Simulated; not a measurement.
# Si4K4Pd2, PBE with spin-orbit coupling: a self-consistent calculation at fixed positions

Program: an electronic-structure code (development build), plane waves with its own PAW datasets. The cell is a known structure type with other elements put in, at an estimated volume. It was generated, and needn't be a real material.

## Input

Lengths are in Å, energies in eV and positions fractional. Keys for the starting density, mixing and convergence are left out.

```yaml
crystal:
  lattice:
    - [6.381902, 0.0, 0.0]
    - [3.190951, -6.978417, 0.0]
    - [0.0, 0.0, -5.924976]
  atoms:
    - { symbol: Si, position: [0.2822, 0.7764, 0.75] }
    - { symbol: Si, position: [0.7178, 0.2236, 0.25] }
    - { symbol: Si, position: [0.0586, 0.2236, 0.25] }
    - { symbol: Si, position: [0.9414, 0.7764, 0.75] }
    - { symbol: K, position: [0.4194, 0.1612, 0.75] }
    - { symbol: K, position: [0.5806, 0.8388, 0.25] }
    - { symbol: Pd, position: [0.0, 0.0, 0.0] }
    - { symbol: Pd, position: [0.0, 0.0, 0.5] }
    - { symbol: K, position: [0.7118, 0.5764, 0.75] }
    - { symbol: K, position: [0.2882, 0.4236, 0.25] }
kpoints:
  mp_grid: { grid: [3, 3, 3], shift: [0.0, 0.0, 0.0] }
magnetization:
  noncollinear: true
  spin_orbit: true
scf:
  occupations: { method: fermi_dirac, width: 0.0545 }
hamiltonian:
  pseudopotentials: { kind: paw_fr }
  xc: pbe
basis:
  ecutwfc: 420
```

## Result

- Free energy: -22639.9962 eV per cell, -2263.9996 eV per atom (its zero depends on the PAW datasets)
- Energy extrapolated to zero smearing: -22639.9423 eV per cell
- Valence electrons: 88
- k-points at the start of the run: 8
- Spin: spinor wavefunctions, with every site's spin moment under 0.01 μB

Electrons near each atom are the smooth valence density's integral over a sphere (radii in Å: Si 1.40, K 1.40, Pd 1.40). The spheres may overlap, only waves up to 11 Å⁻¹ are summed, and the values aren't ionic charges.

| Atom | Electrons |
|---|---|
| Si 1 | 3.62 |
| Si 2 | 3.62 |
| Si 3 | 3.62 |
| Si 4 | 3.62 |
| K 5 | 7.84 |
| K 6 | 7.84 |
| Pd 7 | 17.49 |
| Pd 8 | 17.49 |
| K 9 | 8.08 |
| K 10 | 8.08 |

Long-wave Fourier components of the smooth valence density, as its integral over the cell times exp(-iG·r), in electrons:

| h k l | d, Å | Re | Im |
|---|---|---|---|
| 0 1 0 | 6.978 | 29.6 | 0.00 |
| 1 0 0 | 5.804 | 19.8 | 0.00 |
| 1 1 0 | 5.804 | 19.8 | 0.00 |
| 0 1 1 | 4.517 | -4.29 | 0.00 |
| 0 1 -1 | 4.517 | 4.29 | 0.00 |
| 1 0 1 | 4.146 | -3.64 | 0.00 |
| 1 0 -1 | 4.146 | 3.64 | 0.00 |
| 1 1 1 | 4.146 | 3.64 | 0.00 |
| 1 1 -1 | 4.146 | -3.64 | 0.00 |
| 1 2 0 | 3.759 | 32.3 | 0.00 |
| 1 -1 0 | 3.759 | 32.3 | 0.00 |
| 0 2 0 | 3.489 | 21.2 | 0.00 |
| 2 1 0 | 3.191 | 42.8 | 0.00 |
| 1 2 1 | 3.174 | -20.4 | 0.00 |

This state isn't known to be the ground state.
